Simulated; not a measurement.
# La2Al8Co2, BLYP: a self-consistent calculation at fixed positions

Program: an electronic-structure code (development build), plane waves with its own PAW datasets. The cell is strained, with displaced atoms. It was generated, and needn't be a real material.

## Input

Lengths are in Å, energies in eV and positions fractional. Keys for the starting density, mixing and convergence are left out.

```yaml
crystal:
  lattice:
    - [7.759804, 0.003739, 0.052839]
    - [0.001982, 4.155412, 0.03544]
    - [0.048187, 0.060973, 7.422806]
  atoms:
    - { symbol: La, position: [0.256724, 0.994029, 0.41593] }
    - { symbol: La, position: [0.743578, 0.000362, 0.595184] }
    - { symbol: Al, position: [0.998129, 0.946927, 0.007159] }
    - { symbol: Al, position: [0.490879, 0.004821, 0.990218] }
    - { symbol: Al, position: [0.241864, 0.475513, 0.029386] }
    - { symbol: Al, position: [0.756709, 0.469199, 0.994234] }
    - { symbol: Co, position: [0.258559, 0.897888, 0.784824] }
    - { symbol: Co, position: [0.748154, 0.022043, 0.193614] }
    - { symbol: Al, position: [0.033208, 0.550103, 0.690593] }
    - { symbol: Al, position: [0.404531, 0.513606, 0.730268] }
    - { symbol: Al, position: [0.549367, 0.514049, 0.272173] }
    - { symbol: Al, position: [0.992808, 0.466278, 0.260688] }
kpoints:
  mp_grid: { grid: [3, 4, 3], shift: [0.5, 0.5, 0.0] }
magnetization:
  spin_polarized: false
scf:
  occupations: { method: fermi_dirac }
  lower_state_search: "off"
hamiltonian:
  pseudopotentials: { kind: paw }
  xc: blyp
basis:
  ecutwfc: 420
```

## Result

- Free energy: -27134.4219 eV per cell, -2261.2018 eV per atom (its zero depends on the PAW datasets)
- Energy extrapolated to zero smearing: -27134.3444 eV per cell
- Valence electrons: 80
- k-points at the start of the run: 18
- Spin: not polarised

Electrons near each atom are the smooth valence density's integral over a sphere (radii in Å: La 1.40, Al 1.40, Co 1.39). The spheres may overlap, only waves up to 11 Å⁻¹ are summed, and the values aren't ionic charges.

| Atom | Electrons |
|---|---|
| La 1 | 8.31 |
| La 2 | 8.22 |
| Al 3 | 2.21 |
| Al 4 | 2.15 |
| Al 5 | 2.24 |
| Al 6 | 2.20 |
| Co 7 | 17.13 |
| Co 8 | 16.82 |
| Al 9 | 2.10 |
| Al 10 | 2.58 |
| Al 11 | 2.08 |
| Al 12 | 2.14 |

Long-wave Fourier components of the smooth valence density, as the integral over the cell of the density times exp(-iG·r), in electrons:

| h k l | d, Å | Re | Im |
|---|---|---|---|
| 1 0 0 | 7.759 | -1.12 | -1.12 |
| 0 0 1 | 7.421 | 1.40 | 0.69 |
| 1 0 1 | 5.399 | 23.1 | 1.67 |
| 1 0 -1 | 5.328 | -22.8 | 3.26 |
| 0 1 0 | 4.155 | 33.1 | 7.24 |
| 2 0 0 | 3.880 | -36.2 | 1.45 |
| 0 0 2 | 3.711 | -18.5 | -4.34 |
| 1 1 0 | 3.664 | 9.21 | 2.90 |
| 1 -1 0 | 3.662 | -12.2 | 3.17 |
| 0 1 1 | 3.652 | -11.7 | -0.69 |
| 0 1 -1 | 3.600 | 9.26 | 2.27 |
| 2 0 1 | 3.457 | -2.10 | -0.78 |
| 2 0 -1 | 3.420 | 2.43 | 1.51 |
| 1 0 2 | 3.365 | 23.1 | 0.74 |

This state isn't known to be the ground state. Spin polarisation was switched off, and a magnetic state may lie much lower.
